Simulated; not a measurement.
# OH2, a composed functional: a self-consistent calculation at fixed positions

Program: an electronic-structure code (development build), plane waves with its own PAW datasets. The system is an isolated atom, molecule or cluster in a periodic box.

## Input

Lengths are in Å, energies in eV and positions fractional. Keys for the starting density, mixing and convergence are left out.

```yaml
crystal:
  lattice:
    - [11.441516, 0.0, 0.0]
    - [0.0, 10.443903, 0.0]
    - [0.0, 0.0, 10.311621]
  atoms:
    - { symbol: O, position: [0.495796388, 0.526135172, 0.520056238] }
    - { symbol: H, position: [0.432547423, 0.473864828, 0.479943762] }
    - { symbol: H, position: [0.567452577, 0.485148063, 0.495816477] }
kpoints:
  mp_grid: { grid: [1, 1, 1], shift: [0.0, 0.0, 0.0] }
magnetization:
  spin_polarized: false
scf:
  occupations: { method: fixed }
  lower_state_search: "off"
hamiltonian:
  pseudopotentials: { kind: paw }
  xc:
    exchange: { pbe: { weight: 1.0, kappa: 1.151, mu: 0.2194 } }
    correlation: { pbe: { weight: 1.0, beta: 0.0452 } }
basis:
  ecutwfc: 420
```

## Result

- Free energy: -602.0909 eV per cell, -200.6970 eV per atom (its zero depends on the PAW datasets)
- Valence electrons: 8
- k-points at the start of the run: 1
- Spin: not polarised

Electrons near each atom are the smooth valence density's integral over a sphere (radii in Å: O 0.95, H 0.66). The spheres may overlap, only waves up to 11 Å⁻¹ are summed, and the values aren't ionic charges.

| Atom | Electrons |
|---|---|
| O 1 | 5.94 |
| H 2 | 0.98 |
| H 3 | 1.08 |

Long-wave Fourier components of the smooth valence density, as its integral over the cell times exp(-iG·r), in electrons:

| h k l | d, Å | Re | Im |
|---|---|---|---|
| 1 0 0 | 11.441 | -7.68 | -0.17 |
| 0 1 0 | 10.444 | -7.63 | 0.88 |
| 0 0 1 | 10.312 | -7.66 | 0.70 |
| 1 1 0 | 7.714 | 7.35 | -0.70 |
| 1 -1 0 | 7.714 | 7.32 | 1.03 |
| 1 0 1 | 7.660 | 7.36 | -0.53 |
| 1 0 -1 | 7.660 | 7.36 | 0.85 |
| 0 1 1 | 7.338 | 7.19 | -1.51 |
| 0 1 -1 | 7.338 | 7.43 | -0.17 |
| 1 1 1 | 6.177 | -6.92 | 1.34 |
| 1 1 -1 | 6.177 | -7.15 | 0.01 |
| 1 -1 1 | 6.177 | -7.14 | -0.33 |
| 1 -1 -1 | 6.177 | -6.90 | -1.63 |
| 2 0 0 | 5.721 | 6.83 | 0.32 |

This state isn't known to be the ground state.
